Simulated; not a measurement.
# B4Br2, a composed functional: a self-consistent calculation at fixed positions

Program: an electronic-structure code (development build), plane waves with its own PAW datasets. The cell is a known structure type with other elements put in, at an estimated volume. It was generated, and needn't be a real material.

## Input

Lengths are in Å, energies in eV and positions fractional. Keys for the starting density, mixing and convergence are left out.

```yaml
crystal:
  lattice:
    - [3.745344, 0.0, 0.0]
    - [-1.872672, 3.243566, 0.0]
    - [0.0, 0.0, 9.174076]
  atoms:
    - { symbol: B, position: [0.0, 0.0, 0.38] }
    - { symbol: B, position: [0.0, 0.0, 0.62] }
    - { symbol: B, position: [0.6667, 0.3333, 0.023] }
    - { symbol: B, position: [0.3333, 0.6667, 0.977] }
    - { symbol: Br, position: [0.6667, 0.3333, 0.306] }
    - { symbol: Br, position: [0.3333, 0.6667, 0.694] }
kpoints:
  mp_grid: { grid: [4, 4, 1], shift: [0, 0, 0] }
magnetization:
  spin_polarized: false
scf:
  occupations: { method: fermi_dirac }
hamiltonian:
  pseudopotentials: { kind: paw }
  xc:
    exchange: pbe
    correlation: pbe
    exx: { coeff: 0.457, omega: 0.165 }
basis:
  ecutwfc: 420
```

## Result

The hybrid ran on the mesh above. Its free energy and density were then corrected to a 6×6×2 mesh, by adding the change that a PBE run showed between the two meshes.

- Free energy: -6184.6201 eV per cell, -1030.7700 eV per atom (its zero depends on the PAW datasets)
- Valence electrons: 26
- k-points at the start of the run: 7
- Spin: not polarised

Electrons near each atom are the smooth valence density's integral over a sphere (radii in Å: B 1.15, Br 1.40). The spheres may overlap, only waves up to 11 Å⁻¹ are summed, and the values aren't ionic charges.

| Atom | Electrons |
|---|---|
| B 1 | 2.35 |
| B 2 | 2.35 |
| B 3 | 2.16 |
| B 4 | 2.16 |
| Br 5 | 6.12 |
| Br 6 | 6.12 |

Long-wave Fourier components of the smooth valence density, as its integral over the cell times exp(-iG·r), in electrons:

| h k l | d, Å | Re | Im |
|---|---|---|---|
| 0 0 1 | 9.174 | -2.81 | 0.00 |
| 0 0 2 | 4.587 | -2.64 | 0.00 |
| 0 1 0 | 3.244 | -1.55 | 0.00 |
| 1 0 0 | 3.244 | -1.55 | 0.00 |
| 1 -1 0 | 3.244 | -1.56 | 0.00 |
| 1 0 1 | 3.058 | 2.82 | 0.00 |
| 1 0 -1 | 3.058 | -7.00 | 0.00 |
| 0 1 1 | 3.058 | -7.00 | 0.00 |
| 0 1 -1 | 3.058 | 2.82 | 0.00 |
| 1 -1 1 | 3.058 | -7.00 | 0.00 |
| 1 -1 -1 | 3.058 | 2.82 | 0.00 |
| 0 0 3 | 3.058 | 9.06 | 0.00 |
| 0 1 2 | 2.648 | 2.85 | 0.00 |
| 0 1 -2 | 2.648 | -1.18 | 0.00 |

This state isn't known to be the ground state.
